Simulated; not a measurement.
# SbY, PBE0: a self-consistent calculation at fixed positions

Program: an electronic-structure code (development build), plane waves with its own PAW datasets. The cell is a known structure type with other elements put in, at an estimated volume. It was generated, and needn't be a real material.

## Input

Lengths are in Å, energies in eV and positions fractional. Keys for the starting density, mixing and convergence are left out.

```yaml
crystal:
  lattice:
    - [0.0, 3.049998, 3.049998]
    - [3.049998, 0.0, 3.049998]
    - [3.049998, 3.049998, 0.0]
  atoms:
    - { symbol: Sb, position: [0.0, 0.0, 0.0] }
    - { symbol: "Y", position: [0.5, 0.5, 0.5] }
kpoints:
  mp_grid: { grid: [3, 3, 3], shift: [0, 0, 0] }
magnetization:
  spin_polarized: false
scf:
  occupations: { method: cold, width: 0.0227 }
hamiltonian:
  pseudopotentials: { kind: paw }
  xc: pbe0
basis:
  ecutwfc: 420
```

## Result

The hybrid ran on the mesh above. Its free energy and density were then corrected to a 5×5×5 mesh, by adding the change that a PBE run showed between the two meshes.

- Free energy: -10341.4344 eV per cell, -5170.7172 eV per atom (its zero depends on the PAW datasets)
- Valence electrons: 26
- k-points at the start of the run: 4
- Spin: not polarised

Electrons near each atom are the smooth valence density's integral over a sphere (radii in Å: Sb 1.40, Y 1.40). The spheres may overlap, only waves up to 11 Å⁻¹ are summed, and the values aren't ionic charges.

| Atom | Electrons |
|---|---|
| Sb 1 | 13.35 |
| Y 2 | 8.81 |

Long-wave Fourier components of the smooth valence density, as its integral over the cell times exp(-iG·r), in electrons:

| h k l | d, Å | Re | Im |
|---|---|---|---|
| 0 1 0 | 3.522 | 3.99 | 0.00 |
| 1 0 0 | 3.522 | 3.99 | 0.00 |
| 1 1 1 | 3.522 | 3.99 | 0.00 |
| 0 0 1 | 3.522 | 3.99 | 0.00 |
| 0 1 1 | 3.050 | 14.3 | 0.00 |
| 1 0 1 | 3.050 | 14.3 | 0.00 |
| 1 1 0 | 3.050 | 14.3 | 0.00 |
| 1 2 1 | 2.157 | 9.62 | 0.00 |
| 2 1 1 | 2.157 | 9.62 | 0.00 |
| 0 1 -1 | 2.157 | 9.62 | 0.00 |
| 1 0 -1 | 2.157 | 9.62 | 0.00 |
| 1 1 2 | 2.157 | 9.62 | 0.00 |
| 1 -1 0 | 2.157 | 9.62 | 0.00 |
| 0 1 2 | 1.839 | 2.80 | 0.00 |

This state isn't known to be the ground state.
